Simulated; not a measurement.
# K2Cu2S8Ho4, r2SCAN: a self-consistent calculation at fixed positions

Program: an electronic-structure code (development build), plane waves with its own PAW datasets. The cell is strained, with displaced atoms. It was generated, and needn't be a real material.

## Input

Lengths are in Å, energies in eV and positions fractional. Keys for the starting density, mixing and convergence are left out.

```yaml
crystal:
  lattice:
    - [3.911742, 0.070195, 0.059805]
    - [1.837034, -7.319866, 0.081609]
    - [-0.207287, 0.105861, -13.080572]
  atoms:
    - { symbol: K, position: [0.108393, 0.761311, 0.77184] }
    - { symbol: K, position: [0.899846, 0.211918, 0.261644] }
    - { symbol: Cu, position: [0.839813, 0.325189, 0.744685] }
    - { symbol: Cu, position: [0.163589, 0.693018, 0.274334] }
    - { symbol: S, position: [0.260377, 0.43922, 0.395646] }
    - { symbol: S, position: [0.674892, 0.574497, 0.888262] }
    - { symbol: S, position: [0.773812, 0.515325, 0.604207] }
    - { symbol: S, position: [0.307198, 0.455637, 0.102375] }
    - { symbol: Ho, position: [0.345062, 0.245214, 0.933026] }
    - { symbol: Ho, position: [0.649618, 0.71352, 0.425145] }
    - { symbol: Ho, position: [0.601081, 0.702152, 0.053855] }
    - { symbol: Ho, position: [0.344911, 0.280359, 0.552355] }
    - { symbol: S, position: [0.378707, 0.124859, 0.724655] }
    - { symbol: S, position: [0.5644, 0.840016, 0.244676] }
    - { symbol: S, position: [0.017255, 0.994409, 0.018109] }
    - { symbol: S, position: [0.056384, 0.028152, 0.490156] }
kpoints:
  mp_grid: { grid: [5, 3, 2], shift: [0.0, 0.5, 0.0] }
magnetization:
  spin_polarized: false
scf:
  occupations: { method: gaussian, width: 0.0248 }
  lower_state_search: standard
hamiltonian:
  pseudopotentials: { kind: paw }
  xc: r2scan
basis:
  ecutwfc: 500
```

## Result

- Free energy: -68929.2627 eV per cell, -4308.0789 eV per atom (its zero depends on the PAW datasets)
- Energy extrapolated to zero smearing: -68929.2338 eV per cell
- Valence electrons: 188
- k-points at the start of the run: 16
- Spin: not polarised

Electrons near each atom are the smooth valence density's integral over a sphere (radii in Å: K 1.40, Cu 1.40, S 1.32, Ho 1.40). The spheres may overlap, only waves up to 11 Å⁻¹ are summed, and the values aren't ionic charges.

| Atom | Electrons |
|---|---|
| K 1 | 7.89 |
| K 2 | 7.84 |
| Cu 3 | 18.51 |
| Cu 4 | 18.72 |
| S 5 | 5.51 |
| S 6 | 5.47 |
| S 7 | 5.45 |
| S 8 | 5.40 |
| Ho 9 | 18.77 |
| Ho 10 | 18.89 |
| Ho 11 | 19.02 |
| Ho 12 | 19.12 |
| S 13 | 5.39 |
| S 14 | 5.55 |
| S 15 | 5.30 |
| S 16 | 5.32 |

Long-wave Fourier components of the smooth valence density, as the integral over the cell of the density times exp(-iG·r), in electrons:

| h k l | d, Å | Re | Im |
|---|---|---|---|
| 0 0 1 | 13.075 | -3.43 | -1.76 |
| 0 1 0 | 7.351 | -28.0 | -0.53 |
| 0 0 2 | 6.537 | 8.10 | 10.8 |
| 0 1 -1 | 6.452 | -45.3 | 4.79 |
| 0 1 1 | 6.364 | 52.2 | 3.49 |
| 0 1 -2 | 4.924 | 11.3 | -4.36 |
| 0 1 2 | 4.847 | -7.26 | -3.58 |
| 0 0 3 | 4.358 | 10.8 | -4.17 |
| 1 0 0 | 3.810 | -14.2 | -7.46 |
| 0 1 -3 | 3.775 | -31.0 | 2.52 |
| 1 1 0 | 3.745 | -13.8 | -12.0 |
| 0 1 3 | 3.723 | 26.7 | 15.6 |
| 1 0 -1 | 3.684 | -0.29 | -2.46 |
| 0 2 0 | 3.675 | -70.9 | -10.7 |

This state isn't known to be the ground state. Spin polarisation was switched off, and a magnetic state may lie much lower.
